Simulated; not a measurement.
# Mn2O4H4, r2SCAN: a self-consistent calculation at fixed positions

Program: an electronic-structure code (development build), plane waves with its own PAW datasets. The cell matches entry 1548809 of the Crystallography Open Database, at 0.987 times its volume per atom.

## Input

Lengths are in Å, energies in eV and positions fractional. Keys for the starting density, mixing and convergence are left out.

```yaml
crystal:
  lattice:
    - [3.23585167, 0.0, 0.0]
    - [-1.61792584, 2.8023272, 0.0]
    - [0.0, 0.0, 8.92099415]
  symmetry: { detect: false, time_reversal: true }
  atoms:
    - { symbol: Mn, position: [0.0, 0.0, 0.0], spin: 4.5 }
    - { symbol: Mn, position: [0.0, 0.0, 0.5], spin: 4.5 }
    - { symbol: O, position: [0.3333, 0.6667, 0.113] }
    - { symbol: O, position: [0.3333, 0.6667, 0.613] }
    - { symbol: O, position: [0.6667, 0.3333, 0.387] }
    - { symbol: O, position: [0.6667, 0.3333, 0.887] }
    - { symbol: H, position: [0.3333, 0.6667, 0.223] }
    - { symbol: H, position: [0.3333, 0.6667, 0.723] }
    - { symbol: H, position: [0.6667, 0.3333, 0.277] }
    - { symbol: H, position: [0.6667, 0.3333, 0.777] }
kpoints:
  mp_grid: { grid: [6, 6, 2], shift: [0.0, 0.0, 0.5] }
magnetization:
  spin_polarized: true
scf:
  occupations: { method: fermi_dirac }
  lower_state_search: standard
hamiltonian:
  pseudopotentials: { kind: paw }
  xc: r2scan
basis:
  ecutwfc: 500
```

## Result

- Free energy: -10149.2658 eV per cell, -1014.9266 eV per atom (its zero depends on the PAW datasets)
- Energy extrapolated to zero smearing: -10149.2657 eV per cell
- Valence electrons: 58
- k-points at the start of the run: 36
- Spin: collinear
- Total spin moment of the cell: about 0.0 μB

Electrons near each atom are the smooth valence density's integral over a sphere (radii in Å: Mn 1.40, O 0.95, H 0.66). The spheres may overlap, only waves up to 11 Å⁻¹ are summed, and the values aren't ionic charges. The spin moments are the program's own, from other spheres that don't overlap.

| Atom | Electrons | Spin moment, μB |
|---|---|---|
| Mn 1 | 14.37 | 4.18 |
| Mn 2 | 14.37 | -4.18 |
| O 3 | 5.91 | 0.05 |
| O 4 | 5.91 | -0.05 |
| O 5 | 5.91 | -0.05 |
| O 6 | 5.91 | 0.05 |
| H 7 | 1.02 | 0.01 |
| H 8 | 1.02 | -0.01 |
| H 9 | 1.02 | -0.01 |
| H 10 | 1.02 | 0.01 |

Long-wave Fourier components of the smooth valence density, as its integral over the cell times exp(-iG·r), in electrons:

| h k l | d, Å | Re | Im |
|---|---|---|---|
| 0 0 2 | 4.460 | 25.3 | 0.00 |
| 1 -1 0 | 2.802 | 10.3 | 0.00 |
| 1 0 0 | 2.802 | 10.3 | 0.00 |
| 0 1 0 | 2.802 | 10.3 | 0.00 |
| 1 -1 2 | 2.373 | 30.8 | 0.00 |
| 1 -1 -2 | 2.373 | 4.04 | 0.00 |
| 1 0 2 | 2.373 | 4.04 | 0.00 |
| 1 0 -2 | 2.373 | 30.8 | 0.00 |
| 0 1 2 | 2.373 | 30.8 | 0.00 |
| 0 1 -2 | 2.373 | 4.04 | 0.00 |
| 0 0 4 | 2.230 | 4.36 | 0.00 |
| 1 -1 4 | 1.745 | 19.4 | 0.00 |
| 1 -1 -4 | 1.745 | 15.7 | 0.00 |
| 1 0 4 | 1.745 | 15.6 | 0.00 |

This state isn't known to be the ground state.
